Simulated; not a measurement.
# Co2O2, PBE with spin-orbit coupling: a self-consistent calculation at fixed positions

Program: an electronic-structure code (development build), plane waves with its own PAW datasets. The cell is a known structure type with other elements put in, then strained and with its atoms displaced. It was generated, and needn't be a real material.

## Input

Lengths are in Å, energies in eV and positions fractional. Keys for the starting density, mixing and convergence are left out.

```yaml
crystal:
  lattice:
    - [2.816107, -0.028053, 0.014004]
    - [-1.432348, 2.399732, 0.015448]
    - [0.021462, 0.039727, 4.189153]
  atoms:
    - { symbol: Co, position: [0.012454, 0.006636, 0.992908], spin: 3, spin_axis: [-0.97017, 0.23807, -0.04578] }
    - { symbol: Co, position: [0.992752, 0.009253, 0.505047], spin: 3, spin_axis: [-0.97017, 0.23807, -0.04578] }
    - { symbol: O, position: [0.343698, 0.673259, 0.24866] }
    - { symbol: O, position: [0.6702, 0.335254, 0.751344] }
kpoints:
  mp_grid: { grid: [7, 7, 4], shift: [0.0, 0.0, 0.5] }
magnetization:
  noncollinear: true
  spin_orbit: true
scf:
  occupations: { method: gaussian, width: 0.0131 }
hamiltonian:
  pseudopotentials: { kind: paw_fr }
  xc: pbe
basis:
  ecutwfc: 420
```

## Result

- Free energy: -11382.2623 eV per cell, -2845.5656 eV per atom (its zero depends on the PAW datasets)
- Energy extrapolated to zero smearing: -11382.2622 eV per cell
- Valence electrons: 46
- k-points at the start of the run: 196
- Spin: spinor wavefunctions
- Total spin moment of the cell: about (-0.2, -0.1, -3.0) μB

Electrons near each atom are the smooth valence density's integral over a sphere (radii in Å: Co 1.39, O 0.95). The spheres may overlap, only waves up to 11 Å⁻¹ are summed, and the values aren't ionic charges. The spin moments are the program's own, under a smooth weight round each atom that overlaps its neighbours', so an atom can show some of a neighbour's spin and they needn't add up to the total.

| Atom | Electrons | Spin moment (x, y, z), μB |
|---|---|---|
| Co 1 | 18.63 | -0.10, -0.04, -1.38 |
| Co 2 | 18.59 | -0.11, -0.04, -1.42 |
| O 3 | 5.90 | -0.04, -0.01, -0.48 |
| O 4 | 5.95 | -0.04, -0.02, -0.51 |

Long-wave Fourier components of the smooth valence density, as its integral over the cell times exp(-iG·r), in electrons:

| h k l | d, Å | Re | Im |
|---|---|---|---|
| 0 0 1 | 4.188 | 0.08 | 1.09 |
| 1 -1 0 | 2.446 | 18.7 | 0.82 |
| 1 0 0 | 2.403 | 18.3 | -0.19 |
| 0 1 0 | 2.385 | 18.4 | -1.01 |
| 1 -1 -1 | 2.113 | -5.59 | -2.10 |
| 1 -1 1 | 2.112 | 5.62 | -0.74 |
| 1 0 1 | 2.101 | -5.53 | -0.23 |
| 0 0 2 | 2.094 | 13.5 | 0.26 |
| 0 1 1 | 2.090 | 5.59 | 0.79 |
| 1 0 -1 | 2.068 | 5.32 | -2.23 |
| 0 1 -1 | 2.056 | -5.54 | -0.45 |
| 1 0 2 | 1.594 | 17.4 | -0.15 |
| 1 -1 -2 | 1.591 | 17.1 | 0.28 |
| 1 -1 2 | 1.590 | 17.4 | 0.68 |

This state isn't known to be the ground state.
